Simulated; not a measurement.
# Bi2O4Br2Sr2, PBE: a self-consistent calculation at fixed positions

Program: an electronic-structure code (development build), plane waves with its own PAW datasets. The cell is strained, with displaced atoms. It was generated, and needn't be a real material.

## Input

Lengths are in Å, energies in eV and positions fractional. Keys for the starting density, mixing and convergence are left out.

```yaml
crystal:
  lattice:
    - [5.763576, -0.000105, 0.000914]
    - [2.881904, -6.407469, 0.00033]
    - [-0.000894, -0.000112, -5.641908]
  atoms:
    - { symbol: Bi, position: [0.082976, 0.801793, 0.732985] }
    - { symbol: Bi, position: [0.919642, 0.14887, 0.277835] }
    - { symbol: O, position: [0.239252, 0.00547, 0.022988] }
    - { symbol: O, position: [0.749088, 0.984244, 0.486869] }
    - { symbol: O, position: [0.760083, 0.006247, 0.999392] }
    - { symbol: O, position: [0.249451, 0.033594, 0.480806] }
    - { symbol: Br, position: [0.771443, 0.503617, 0.754341] }
    - { symbol: Br, position: [0.222385, 0.480118, 0.249578] }
    - { symbol: Sr, position: [0.39075, 0.22281, 0.721492] }
    - { symbol: Sr, position: [0.569414, 0.793959, 0.26827] }
kpoints:
  mp_grid: { grid: [4, 3, 3], shift: [0.0, 0.5, 0.0] }
magnetization:
  spin_polarized: false
scf:
  occupations: { method: fermi_dirac }
  lower_state_search: "off"
hamiltonian:
  pseudopotentials: { kind: paw }
  xc: pbe
basis:
  ecutwfc: 420
```

## Result

- Free energy: -39725.0169 eV per cell, -3972.5017 eV per atom (its zero depends on the PAW datasets)
- Energy extrapolated to zero smearing: -39725.0169 eV per cell
- Valence electrons: 88
- k-points at the start of the run: 19
- Spin: not polarised

Electrons near each atom are the smooth valence density's integral over a sphere (radii in Å: Bi 1.40, O 0.95, Br 1.40, Sr 1.40). The spheres may overlap, only waves up to 11 Å⁻¹ are summed, and the values aren't ionic charges.

| Atom | Electrons |
|---|---|
| Bi 1 | 12.55 |
| Bi 2 | 12.92 |
| O 3 | 5.60 |
| O 4 | 5.68 |
| O 5 | 5.58 |
| O 6 | 5.71 |
| Br 7 | 6.09 |
| Br 8 | 6.10 |
| Sr 9 | 8.12 |
| Sr 10 | 8.21 |

Long-wave Fourier components of the smooth valence density, as the integral over the cell of the density times exp(-iG·r), in electrons:

| h k l | d, Å | Re | Im |
|---|---|---|---|
| 0 1 0 | 6.407 | 26.4 | -0.12 |
| 0 0 1 | 5.642 | -5.32 | -2.00 |
| 1 1 0 | 5.256 | 5.47 | 1.87 |
| 1 0 0 | 5.256 | 10.2 | -1.64 |
| 0 1 1 | 4.234 | -8.07 | -4.19 |
| 0 1 -1 | 4.234 | 4.68 | 6.25 |
| 1 0 -1 | 3.846 | -6.83 | -0.39 |
| 1 1 -1 | 3.846 | 12.9 | 1.00 |
| 1 1 1 | 3.845 | -10.4 | -1.65 |
| 1 0 1 | 3.845 | 6.34 | 0.84 |
| 1 2 0 | 3.432 | 3.77 | -0.03 |
| 1 -1 0 | 3.432 | 4.27 | 0.91 |
| 0 2 0 | 3.204 | 6.44 | -3.04 |
| 1 -1 -1 | 2.932 | -29.3 | 0.88 |

This state isn't known to be the ground state.
